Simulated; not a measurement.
# CePbAu, a composed functional: a self-consistent calculation at fixed positions

Program: an electronic-structure code (development build), plane waves with its own PAW datasets. The cell is a known structure type with other elements put in, then strained and with its atoms displaced. It was generated, and needn't be a real material.

## Input

Lengths are in Å, energies in eV and positions fractional. Keys for the starting density, mixing and convergence are left out.

```yaml
crystal:
  lattice:
    - [-0.100859, 3.293737, 3.33637]
    - [3.281652, -0.063002, 3.298512]
    - [3.297516, 3.271743, -0.078866]
  atoms:
    - { symbol: Ce, position: [0.484874, 0.431867, 0.547414] }
    - { symbol: Pb, position: [0.005625, 0.955917, 0.061765] }
    - { symbol: Au, position: [0.18934, 0.342696, 0.229428] }
kpoints:
  mp_grid: { grid: [3, 3, 3], shift: [0, 0, 0] }
magnetization:
  spin_polarized: false
scf:
  occupations: { method: cold, width: 0.0172 }
hamiltonian:
  pseudopotentials: { kind: paw }
  xc: { preset: r2scan0, exx: 0.339 }
basis:
  ecutwfc: 500
```

## Result

The hybrid ran on the mesh above. Its free energy and density were then corrected to a 5×5×5 mesh, by adding the change that an r2SCAN run showed between the two meshes.

- Free energy: -31664.3106 eV per cell, -10554.7702 eV per atom (its zero depends on the PAW datasets)
- Valence electrons: 45
- k-points at the start of the run: 14
- Spin: not polarised

Electrons near each atom are the smooth valence density's integral over a sphere (radii in Å: Ce 1.40, Pb 1.40, Au 1.40). The spheres may overlap, only waves up to 11 Å⁻¹ are summed, and the values aren't ionic charges.

| Atom | Electrons |
|---|---|
| Ce 1 | 9.32 |
| Pb 2 | 12.42 |
| Au 3 | 18.37 |

Long-wave Fourier components of the smooth valence density, as its integral over the cell times exp(-iG·r), in electrons:

| h k l | d, Å | Re | Im |
|---|---|---|---|
| 1 0 0 | 3.914 | 8.36 | -14.1 |
| 0 0 1 | 3.880 | 4.48 | -15.7 |
| 0 1 0 | 3.857 | -4.45 | -11.8 |
| 1 1 1 | 3.760 | 4.20 | 11.1 |
| 1 1 0 | 3.355 | 0.09 | 7.22 |
| 0 1 1 | 3.338 | 1.95 | 5.36 |
| 1 0 1 | 3.313 | 1.51 | -10.6 |
| 1 0 -1 | 2.409 | 16.8 | 5.28 |
| 1 -1 0 | 2.382 | 13.1 | 4.92 |
| 0 1 -1 | 2.373 | 13.2 | -0.77 |
| 2 1 1 | 2.342 | 16.2 | 2.49 |
| 1 2 1 | 2.326 | 14.4 | -3.21 |
| 1 1 2 | 2.322 | 15.8 | -2.42 |
| 1 -1 -1 | 2.044 | -2.61 | 5.17 |

This state isn't known to be the ground state.
